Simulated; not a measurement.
# Rh3Ti, ωPBEh: a self-consistent calculation at fixed positions

Program: an electronic-structure code (development build), plane waves with its own PAW datasets. The cell is a known structure type with other elements put in, then strained and with its atoms displaced. It was generated, and needn't be a real material.

## Input

Lengths are in Å, energies in eV and positions fractional. Keys for the starting density, mixing and convergence are left out.

```yaml
crystal:
  lattice:
    - [3.802057, 0.058354, 0.027716]
    - [0.058354, 3.906313, 0.088789]
    - [0.027716, 0.088789, 3.76796]
  atoms:
    - { symbol: Rh, position: [0.005488, 0.4844, 0.455226] }
    - { symbol: Rh, position: [0.496163, 0.023576, 0.48092] }
    - { symbol: Rh, position: [0.477947, 0.519423, 0.003777] }
    - { symbol: Ti, position: [0.983172, 0.978169, 0.010227] }
kpoints:
  mp_grid: { grid: [3, 3, 3], shift: [0, 0, 0] }
magnetization:
  spin_polarized: false
scf:
  occupations: { method: fermi_dirac }
hamiltonian:
  pseudopotentials: { kind: paw }
  xc: wpbeh
basis:
  ecutwfc: 420
```

## Result

The hybrid ran on the mesh above. Its free energy and density were then corrected to a 5×5×5 mesh, by adding the change that a PBE run showed between the two meshes.

- Free energy: -21709.7916 eV per cell, -5427.4479 eV per atom (its zero depends on the PAW datasets)
- Valence electrons: 63
- k-points at the start of the run: 14
- Spin: not polarised

Electrons near each atom are the smooth valence density's integral over a sphere (radii in Å: Rh 1.40, Ti 1.40). The spheres may overlap, only waves up to 11 Å⁻¹ are summed, and the values aren't ionic charges.

| Atom | Electrons |
|---|---|
| Rh 1 | 16.59 |
| Rh 2 | 16.54 |
| Rh 3 | 16.57 |
| Ti 4 | 11.13 |

Long-wave Fourier components of the smooth valence density, as its integral over the cell times exp(-iG·r), in electrons:

| h k l | d, Å | Re | Im |
|---|---|---|---|
| 0 1 0 | 3.902 | -4.22 | -0.38 |
| 1 0 0 | 3.800 | -4.05 | -1.58 |
| 0 0 1 | 3.765 | -3.53 | -5.87 |
| 0 1 1 | 2.774 | -3.87 | 5.93 |
| 1 1 0 | 2.764 | -3.34 | 2.40 |
| 1 0 1 | 2.693 | -2.89 | -1.86 |
| 1 -1 0 | 2.683 | -3.23 | 1.91 |
| 1 0 -1 | 2.657 | -2.64 | 1.63 |
| 0 1 -1 | 2.649 | -2.99 | 3.06 |
| 1 1 1 | 2.275 | 28.8 | 3.58 |
| 1 -1 -1 | 2.208 | 27.3 | -0.35 |
| 1 1 -1 | 2.184 | 27.2 | -1.56 |
| 1 -1 1 | 2.163 | 26.8 | 4.49 |
| 0 2 0 | 1.951 | 23.0 | -0.94 |

This state isn't known to be the ground state.
